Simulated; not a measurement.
# Cr6Ru2, r2SCAN: a self-consistent calculation at fixed positions

Program: an electronic-structure code (development build), plane waves with its own PAW datasets. The cell is a known structure type with other elements put in, at an estimated volume. It was generated, and needn't be a real material.

## Input

Lengths are in Å, energies in eV and positions fractional. Keys for the starting density, mixing and convergence are left out.

```yaml
crystal:
  lattice:
    - [4.63179, 0.0, 0.0]
    - [0.0, 4.63179, 0.0]
    - [0.0, 0.0, 4.63179]
  atoms:
    - { symbol: Cr, position: [0.25, 0.0, 0.5] }
    - { symbol: Cr, position: [0.5, 0.75, 0.0] }
    - { symbol: Cr, position: [0.75, 0.0, 0.5] }
    - { symbol: Cr, position: [0.5, 0.25, 0.0] }
    - { symbol: Cr, position: [0.0, 0.5, 0.75] }
    - { symbol: Cr, position: [0.0, 0.5, 0.25] }
    - { symbol: Ru, position: [0.0, 0.0, 0.0] }
    - { symbol: Ru, position: [0.5, 0.5, 0.5] }
kpoints:
  mp_grid: { grid: [4, 4, 4], shift: [0.0, 0.0, 0.0] }
magnetization:
  spin_polarized: false
scf:
  occupations: { method: cold, width: 0.1801 }
  lower_state_search: "off"
hamiltonian:
  pseudopotentials: { kind: paw }
  xc: r2scan
basis:
  ecutwfc: 500
```

## Result

- Free energy: -32075.1833 eV per cell, -4009.3979 eV per atom (its zero depends on the PAW datasets)
- Energy extrapolated to zero smearing: -32075.1764 eV per cell
- Valence electrons: 116
- k-points at the start of the run: 10
- Spin: not polarised

Electrons near each atom are the smooth valence density's integral over a sphere (radii in Å: Cr 1.40, Ru 1.40). The spheres may overlap, only waves up to 11 Å⁻¹ are summed, and the values aren't ionic charges.

| Atom | Electrons |
|---|---|
| Cr 1 | 13.88 |
| Cr 2 | 13.88 |
| Cr 3 | 13.88 |
| Cr 4 | 13.88 |
| Cr 5 | 13.88 |
| Cr 6 | 13.88 |
| Ru 7 | 15.57 |
| Ru 8 | 15.57 |

Long-wave Fourier components of the smooth valence density, as its integral over the cell times exp(-iG·r), in electrons:

| h k l | d, Å | Re | Im |
|---|---|---|---|
| 0 1 1 | 3.275 | 0.91 | 0.00 |
| 0 1 -1 | 3.275 | 0.91 | 0.00 |
| 1 0 1 | 3.275 | 0.91 | 0.00 |
| 1 0 -1 | 3.275 | 0.91 | 0.00 |
| 1 1 0 | 3.275 | 0.91 | 0.00 |
| 1 -1 0 | 3.275 | 0.91 | 0.00 |
| 0 0 2 | 2.316 | 29.7 | 0.00 |
| 0 2 0 | 2.316 | 29.7 | 0.00 |
| 2 0 0 | 2.316 | 29.7 | 0.00 |
| 0 1 2 | 2.071 | 27.1 | 0.00 |
| 0 1 -2 | 2.071 | 27.1 | 0.00 |
| 0 2 1 | 2.071 | -27.1 | 0.00 |
| 0 2 -1 | 2.071 | -27.1 | 0.00 |
| 1 0 2 | 2.071 | -27.1 | 0.00 |

This state isn't known to be the ground state.
